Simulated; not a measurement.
# Ge4In4, r2SCANh: a self-consistent calculation at fixed positions

Program: an electronic-structure code (development build), plane waves with its own PAW datasets. The cell is a known structure type with other elements put in, then strained and with its atoms displaced. It was generated, and needn't be a real material.

## Input

Lengths are in Å, energies in eV and positions fractional. Keys for the starting density, mixing and convergence are left out.

```yaml
crystal:
  lattice:
    - [6.859099, 0.153968, 0.113575]
    - [0.145145, 6.233949, 0.059719]
    - [0.068863, 0.03841, 4.175471]
  atoms:
    - { symbol: Ge, position: [0.584662, 0.176118, 0.25991] }
    - { symbol: Ge, position: [0.415819, 0.810682, 0.766351] }
    - { symbol: Ge, position: [0.07521, 0.324604, 0.756865] }
    - { symbol: Ge, position: [0.950306, 0.630583, 0.272224] }
    - { symbol: In, position: [0.209516, 0.980766, 0.183981] }
    - { symbol: In, position: [0.808965, 0.013865, 0.792248] }
    - { symbol: In, position: [0.673028, 0.5295, 0.746439] }
    - { symbol: In, position: [0.306613, 0.503437, 0.277228] }
kpoints:
  mp_grid: { grid: [2, 2, 3], shift: [0, 0, 0] }
magnetization:
  spin_polarized: false
scf:
  occupations: { method: fermi_dirac }
hamiltonian:
  pseudopotentials: { kind: paw }
  xc: r2scanh
basis:
  ecutwfc: 500
```

## Result

The hybrid ran on the mesh above. Its free energy and density were then corrected to a 3×3×4 mesh, by adding the change that an r2SCAN run showed between the two meshes.

- Free energy: -39653.6208 eV per cell, -4956.7026 eV per atom (its zero depends on the PAW datasets)
- Valence electrons: 108
- k-points at the start of the run: 8
- Spin: not polarised

Electrons near each atom are the smooth valence density's integral over a sphere (radii in Å: Ge 1.40, In 1.40). The spheres may overlap, only waves up to 11 Å⁻¹ are summed, and the values aren't ionic charges.

| Atom | Electrons |
|---|---|
| Ge 1 | 12.80 |
| Ge 2 | 13.04 |
| Ge 3 | 12.80 |
| Ge 4 | 12.85 |
| In 5 | 11.52 |
| In 6 | 11.48 |
| In 7 | 11.54 |
| In 8 | 11.59 |

Long-wave Fourier components of the smooth valence density, as its integral over the cell times exp(-iG·r), in electrons:

| h k l | d, Å | Re | Im |
|---|---|---|---|
| 1 0 0 | 6.851 | -0.81 | -2.87 |
| 0 1 0 | 6.228 | -3.85 | 1.08 |
| 1 1 0 | 4.716 | -2.38 | -1.70 |
| 1 -1 0 | 4.508 | -10.3 | 3.19 |
| 0 0 1 | 4.173 | 3.87 | 0.69 |
| 1 0 1 | 3.616 | -11.6 | -2.22 |
| 1 0 -1 | 3.514 | 13.1 | -0.99 |
| 0 1 1 | 3.496 | 6.37 | 2.30 |
| 0 1 -1 | 3.439 | 9.89 | -1.75 |
| 2 0 0 | 3.425 | -0.01 | -2.19 |
| 1 1 1 | 3.182 | 34.2 | -3.23 |
| 0 2 0 | 3.114 | 10.7 | -5.63 |
| 1 -1 1 | 3.076 | -30.0 | 8.42 |
| 1 1 -1 | 3.071 | -28.6 | -6.15 |

This state isn't known to be the ground state.
